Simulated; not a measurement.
# Li2V2, HSE06: a self-consistent calculation at fixed positions

Program: an electronic-structure code (development build), plane waves with its own PAW datasets. The cell is a known structure type with other elements put in, at an estimated volume. It was generated, and needn't be a real material.

## Input

Lengths are in Å, energies in eV and positions fractional. Keys for the starting density, mixing and convergence are left out.

```yaml
crystal:
  lattice:
    - [0.0, 2.90064655, 2.90064655]
    - [2.90064655, 0.0, 2.90064655]
    - [2.90064655, 2.90064655, 0.0]
  atoms:
    - { symbol: Li, position: [0.5, 0.5, 0.5] }
    - { symbol: Li, position: [0.75, 0.75, 0.75] }
    - { symbol: V, position: [0.0, 0.0, 0.0], spin: 2.0 }
    - { symbol: V, position: [0.25, 0.25, 0.25], spin: 2.0 }
kpoints:
  mp_grid: { grid: [5, 5, 5], shift: [0, 0, 0] }
magnetization:
  spin_polarized: true
scf:
  occupations: { method: fermi_dirac }
hamiltonian:
  pseudopotentials: { kind: paw }
  xc: hse06
basis:
  ecutwfc: 420
```

## Result

- Free energy: -6228.7778 eV per cell, -1557.1944 eV per atom (its zero depends on the PAW datasets)
- Energy extrapolated to zero smearing: -6228.7445 eV per cell
- Valence electrons: 32
- k-points at the start of the run: 10
- Spin: collinear
- Total spin moment of the cell: about 4.4 μB

Electrons near each atom are the smooth valence density's integral over a sphere (radii in Å: Li 1.40, V 1.40). The spheres may overlap, only waves up to 11 Å⁻¹ are summed, and the values aren't ionic charges. The spin moments are the program's own, from other spheres that don't overlap.

| Atom | Electrons | Spin moment, μB |
|---|---|---|
| Li 1 | 3.42 | 0.00 |
| Li 2 | 3.42 | 0.00 |
| V 3 | 12.27 | 1.79 |
| V 4 | 12.27 | 1.79 |

Long-wave Fourier components of the smooth valence density, as its integral over the cell times exp(-iG·r), in electrons:

| h k l | d, Å | Re | Im |
|---|---|---|---|
| 0 0 1 | 3.349 | 6.87 | -6.87 |
| 0 1 0 | 3.349 | 6.87 | -6.87 |
| 1 0 0 | 3.349 | 6.87 | -6.87 |
| 1 1 1 | 3.349 | 6.87 | 6.87 |
| 0 1 -1 | 2.051 | 14.7 | 0.00 |
| 1 0 -1 | 2.051 | 14.7 | 0.00 |
| 1 1 2 | 2.051 | 14.7 | 0.00 |
| 1 2 1 | 2.051 | 14.7 | 0.00 |
| 1 -1 0 | 2.051 | 14.7 | 0.00 |
| 2 1 1 | 2.051 | 14.7 | 0.00 |
| 1 1 -1 | 1.749 | 3.44 | -3.44 |
| 1 2 0 | 1.749 | 3.44 | 3.44 |
| 2 1 0 | 1.749 | 3.44 | 3.44 |
| 2 2 1 | 1.749 | 3.44 | -3.44 |

This state isn't known to be the ground state.
